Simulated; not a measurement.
# Sb2F6, r2SCAN: a self-consistent calculation at fixed positions

Program: an electronic-structure code (development build), plane waves with its own PAW datasets. The cell is strained, with displaced atoms. It was generated, and needn't be a real material.

## Input

Lengths are in Å, energies in eV and positions fractional. Keys for the starting density, mixing and convergence are left out.

```yaml
crystal:
  lattice:
    - [2.472235, 3.728202, -0.021666]
    - [2.440448, -3.707111, -0.011006]
    - [0.047919, 0.010374, -7.304209]
  atoms:
    - { symbol: Sb, position: [0.230896, 0.795537, 0.751076] }
    - { symbol: Sb, position: [0.766726, 0.218874, 0.213739] }
    - { symbol: F, position: [0.595817, 0.752763, 0.768654] }
    - { symbol: F, position: [0.659068, 0.586302, 0.2376] }
    - { symbol: F, position: [0.031932, 0.424721, 0.913789] }
    - { symbol: F, position: [0.044346, 0.463024, 0.592338] }
    - { symbol: F, position: [0.454147, 0.034996, 0.049193] }
    - { symbol: F, position: [0.416118, 0.997222, 0.423325] }
kpoints:
  mp_grid: { grid: [5, 5, 3], shift: [0.5, 0.5, 0.5] }
magnetization:
  spin_polarized: false
scf:
  occupations: { method: fermi_dirac, width: 0.0193 }
  lower_state_search: "off"
hamiltonian:
  pseudopotentials: { kind: paw }
  xc: r2scan
basis:
  ecutwfc: 500
```

## Result

- Free energy: -17857.5601 eV per cell, -2232.1950 eV per atom (its zero depends on the PAW datasets)
- Energy extrapolated to zero smearing: -17857.5601 eV per cell
- Valence electrons: 72
- k-points at the start of the run: 38
- Spin: not polarised

Electrons near each atom are the smooth valence density's integral over a sphere (radii in Å: Sb 1.40, F 0.96). The spheres may overlap, only waves up to 11 Å⁻¹ are summed, and the values aren't ionic charges.

| Atom | Electrons |
|---|---|
| Sb 1 | 14.16 |
| Sb 2 | 13.52 |
| F 3 | 6.90 |
| F 4 | 6.78 |
| F 5 | 6.79 |
| F 6 | 6.83 |
| F 7 | 6.85 |
| F 8 | 6.71 |

Long-wave Fourier components of the smooth valence density, as the integral over the cell of the density times exp(-iG·r), in electrons:

| h k l | d, Å | Re | Im |
|---|---|---|---|
| 0 0 1 | 7.304 | 4.85 | 2.37 |
| 1 0 0 | 4.115 | -5.13 | 0.74 |
| 0 1 0 | 4.082 | 0.69 | 3.53 |
| 1 -1 0 | 3.717 | -30.4 | 2.18 |
| 0 0 2 | 3.652 | -17.3 | -2.45 |
| 1 0 1 | 3.604 | 19.5 | 13.0 |
| 0 1 1 | 3.578 | -19.3 | -7.84 |
| 1 0 -1 | 3.566 | -21.7 | -4.37 |
| 0 1 -1 | 3.549 | 20.4 | 0.50 |
| 1 -1 1 | 3.317 | -7.40 | -1.53 |
| 1 -1 -1 | 3.309 | 4.88 | 4.61 |
| 1 0 2 | 2.748 | 7.34 | -12.0 |
| 0 1 2 | 2.735 | -0.89 | -8.76 |
| 1 0 -2 | 2.714 | -1.85 | -8.14 |

This state isn't known to be the ground state.
